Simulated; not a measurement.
# CsCdN3O6, r2SCAN: a self-consistent calculation at fixed positions

Program: an electronic-structure code (development build), plane waves with its own PAW datasets. The cell is a slab in vacuum. It was generated, and needn't be a real material.

## Input

Lengths are in Å, energies in eV and positions fractional. Keys for the starting density, mixing and convergence are left out.

```yaml
crystal:
  lattice:
    - [5.62264, 0.0, 0.0]
    - [-0.073972, -5.597354, 0.0]
    - [0.0, 0.0, 21.13191657]
  atoms:
    - { symbol: Cs, position: [0.013028, 0.992194, 0.59776483] }
    - { symbol: Cd, position: [0.505852, 0.496213, 0.46778451] }
    - { symbol: "N", position: [0.005339, 0.496293, 0.46891372] }
    - { symbol: "N", position: [0.507971, 0.489467, 0.59671866] }
    - { symbol: "N", position: [0.507297, 0.994357, 0.46780313] }
    - { symbol: O, position: [0.004368, 0.49943, 0.40223517] }
    - { symbol: O, position: [0.006221, 0.496743, 0.53614562] }
    - { symbol: O, position: [0.514103, 0.229023, 0.59653939] }
    - { symbol: O, position: [0.513307, 0.750751, 0.59766549] }
    - { symbol: O, position: [0.239258, 0.991304, 0.46854895] }
    - { symbol: O, position: [0.76639, 0.994986, 0.47054894] }
kpoints:
  mp_grid: { grid: [3, 3, 1], shift: [0.5, 0.0, 0.0] }
magnetization:
  spin_polarized: false
scf:
  occupations: { method: fermi_dirac }
  lower_state_search: "off"
hamiltonian:
  pseudopotentials: { kind: paw }
  xc: r2scan
efield:
  axis: 3
  dipole_correction: true
basis:
  ecutwfc: 500
```

## Result

- Free energy: -18493.2782 eV per cell, -1681.2071 eV per atom (its zero depends on the PAW datasets)
- Energy extrapolated to zero smearing: -18492.9987 eV per cell
- Valence electrons: 80
- k-points at the start of the run: 5
- Spin: not polarised

Electrons near each atom are the smooth valence density's integral over a sphere (radii in Å: Cs 1.40, Cd 1.40, N 1.02, O 0.95). The spheres may overlap, only waves up to 11 Å⁻¹ are summed, and the values aren't ionic charges.

| Atom | Electrons |
|---|---|
| Cs 1 | 6.69 |
| Cd 2 | 18.43 |
| N 3 | 4.99 |
| N 4 | 4.85 |
| N 5 | 4.77 |
| O 6 | 5.50 |
| O 7 | 5.54 |
| O 8 | 5.50 |
| O 9 | 5.49 |
| O 10 | 5.43 |
| O 11 | 5.48 |

Long-wave Fourier components of the smooth valence density, as its integral over the cell times exp(-iG·r), in electrons:

| h k l | d, Å | Re | Im |
|---|---|---|---|
| 0 0 1 | 21.132 | -72.5 | 4.36 |
| 0 0 2 | 10.566 | 53.0 | -4.54 |
| 0 0 3 | 7.044 | -29.0 | -1.23 |
| 1 0 0 | 5.622 | -14.6 | 0.94 |
| 0 1 0 | 5.597 | -14.5 | 0.05 |
| 1 0 1 | 5.433 | 13.4 | -4.72 |
| 1 0 -1 | 5.433 | 14.1 | 3.02 |
| 0 1 1 | 5.411 | 13.7 | 4.75 |
| 0 1 -1 | 5.411 | 13.8 | -4.78 |
| 0 0 4 | 5.283 | 8.46 | 11.5 |
| 1 0 2 | 4.963 | -10.7 | 5.59 |
| 1 0 -2 | 4.963 | -11.7 | -4.34 |
| 0 1 2 | 4.946 | -11.4 | -7.49 |
| 0 1 -2 | 4.946 | -11.4 | 7.37 |

This state isn't known to be the ground state.
